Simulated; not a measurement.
# NiCl2, a composed functional: a self-consistent calculation at fixed positions

Program: an electronic-structure code (development build), plane waves with its own PAW datasets. The cell is a known structure type with other elements put in, at an estimated volume. It was generated, and needn't be a real material.

## Input

Lengths are in Å, energies in eV and positions fractional. Keys for the starting density, mixing and convergence are left out.

```yaml
crystal:
  lattice:
    - [3.549993, 0.0, 0.0]
    - [-1.774996, 3.074391, 0.0]
    - [-1.774996, 1.024797, 5.829245]
  atoms:
    - { symbol: Ni, position: [0.0, 0.0, 0.0], spin: 2.0 }
    - { symbol: Cl, position: [0.255, 0.745, 0.765] }
    - { symbol: Cl, position: [0.745, 0.255, 0.235] }
kpoints:
  mp_grid: { grid: [4, 4, 2], shift: [0, 0, 0] }
magnetization:
  spin_polarized: true
scf:
  occupations: { method: fermi_dirac, width: 0.0656 }
hamiltonian:
  pseudopotentials: { kind: paw }
  xc:
    exchange: pbe
    correlation: pbe
    exx: { coeff: 0.285, omega: 0.295 }
basis:
  ecutwfc: 420
```

## Result

The hybrid ran on the mesh above. Its free energy and density were then corrected to a 6×6×3 mesh, by adding the change that a PBE run showed between the two meshes.

- Free energy: -8001.6062 eV per cell, -2667.2021 eV per atom (its zero depends on the PAW datasets)
- Valence electrons: 32
- k-points at the start of the run: 14
- Spin: collinear
- Total spin moment of the cell: about 2.0 μB

Electrons near each atom are the smooth valence density's integral over a sphere (radii in Å: Ni 1.38, Cl 1.28). The spheres may overlap, only waves up to 11 Å⁻¹ are summed, and the values aren't ionic charges. The spin moments are the program's own, from other spheres that don't overlap.

| Atom | Electrons | Spin moment, μB |
|---|---|---|
| Ni 1 | 17.07 | 1.72 |
| Cl 2 | 6.26 | 0.12 |
| Cl 3 | 6.26 | 0.12 |

Long-wave Fourier components of the smooth valence density, as its integral over the cell times exp(-iG·r), in electrons:

| h k l | d, Å | Re | Im |
|---|---|---|---|
| 0 0 1 | 5.829 | 17.4 | 0.00 |
| 0 1 0 | 3.028 | 13.2 | 0.00 |
| 1 -1 -1 | 3.028 | 13.2 | 0.00 |
| 1 0 0 | 3.028 | 13.2 | 0.00 |
| 0 0 2 | 2.915 | 6.71 | 0.00 |
| 0 1 1 | 2.900 | 6.54 | 0.00 |
| 1 -1 0 | 2.900 | 6.54 | 0.00 |
| 1 0 -1 | 2.900 | 6.54 | 0.00 |
| 0 1 -1 | 2.515 | 17.4 | 0.00 |
| 1 -1 -2 | 2.515 | 17.4 | 0.00 |
| 1 0 1 | 2.515 | 17.4 | 0.00 |
| 0 1 2 | 2.309 | 10.9 | 0.00 |
| 1 0 -2 | 2.309 | 10.9 | 0.00 |
| 1 -1 1 | 2.309 | 10.9 | 0.00 |

This state isn't known to be the ground state.
